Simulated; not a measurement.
# CuNiSb2, a composed functional: a self-consistent calculation at fixed positions

Program: an electronic-structure code (development build), plane waves with its own PAW datasets. The cell is a slab in vacuum. It was generated, and needn't be a real material.

## Input

Lengths are in Å, energies in eV and positions fractional. Keys for the starting density, mixing and convergence are left out.

```yaml
crystal:
  lattice:
    - [5.212068, 0.0, 0.0]
    - [0.098364, 4.032231, 0.0]
    - [0.0, 0.0, 19.0158307]
  atoms:
    - { symbol: Cu, position: [0.963322, 0.878391, 0.44847887] }
    - { symbol: Ni, position: [0.508383, 0.853578, 0.44699599] }
    - { symbol: Sb, position: [0.270136, 0.941737, 0.55300401] }
    - { symbol: Sb, position: [0.684615, 0.482495, 0.49840814] }
kpoints:
  mp_grid: { grid: [4, 5, 1], shift: [0.5, 0.0, 0.0] }
magnetization:
  spin_polarized: false
scf:
  occupations: { method: fermi_dirac }
  lower_state_search: "off"
hamiltonian:
  pseudopotentials: { kind: paw }
  xc: { exchange: b88, correlation: lyp }
efield:
  axis: 3
  dipole_correction: true
basis:
  ecutwfc: 420
```

## Result

- Free energy: -25481.2873 eV per cell, -6370.3218 eV per atom (its zero depends on the PAW datasets)
- Energy extrapolated to zero smearing: -25481.2376 eV per cell
- Valence electrons: 67
- k-points at the start of the run: 10
- Spin: not polarised

Electrons near each atom are the smooth valence density's integral over a sphere (radii in Å: Cu 1.40, Ni 1.38, Sb 1.40). The spheres may overlap, only waves up to 11 Å⁻¹ are summed, and the values aren't ionic charges.

| Atom | Electrons |
|---|---|
| Cu 1 | 18.55 |
| Ni 2 | 18.18 |
| Sb 3 | 13.09 |
| Sb 4 | 13.60 |

Long-wave Fourier components of the smooth valence density, as the integral over the cell of the density times exp(-iG·r), in electrons:

| h k l | d, Å | Re | Im |
|---|---|---|---|
| 0 0 1 | 19.016 | -63.4 | -7.16 |
| 0 0 2 | 9.508 | 53.5 | 13.5 |
| 0 0 3 | 6.339 | -39.1 | -18.2 |
| 1 0 0 | 5.210 | -5.91 | 3.93 |
| 1 0 1 | 5.025 | 11.3 | -4.77 |
| 1 0 -1 | 5.025 | 0.15 | -3.84 |
| 0 0 4 | 4.754 | 23.0 | 20.8 |
| 1 0 2 | 4.569 | -15.3 | 6.20 |
| 1 0 -2 | 4.569 | 4.98 | 4.43 |
| 0 1 0 | 4.032 | 20.2 | 26.1 |
| 1 0 3 | 4.025 | 17.5 | -7.85 |
| 1 0 -3 | 4.025 | -8.65 | -5.44 |
| 0 1 1 | 3.945 | -12.2 | -27.7 |
| 0 1 -1 | 3.945 | -24.6 | -21.2 |

This state isn't known to be the ground state. Spin polarisation was switched off, and a magnetic state may lie much lower.
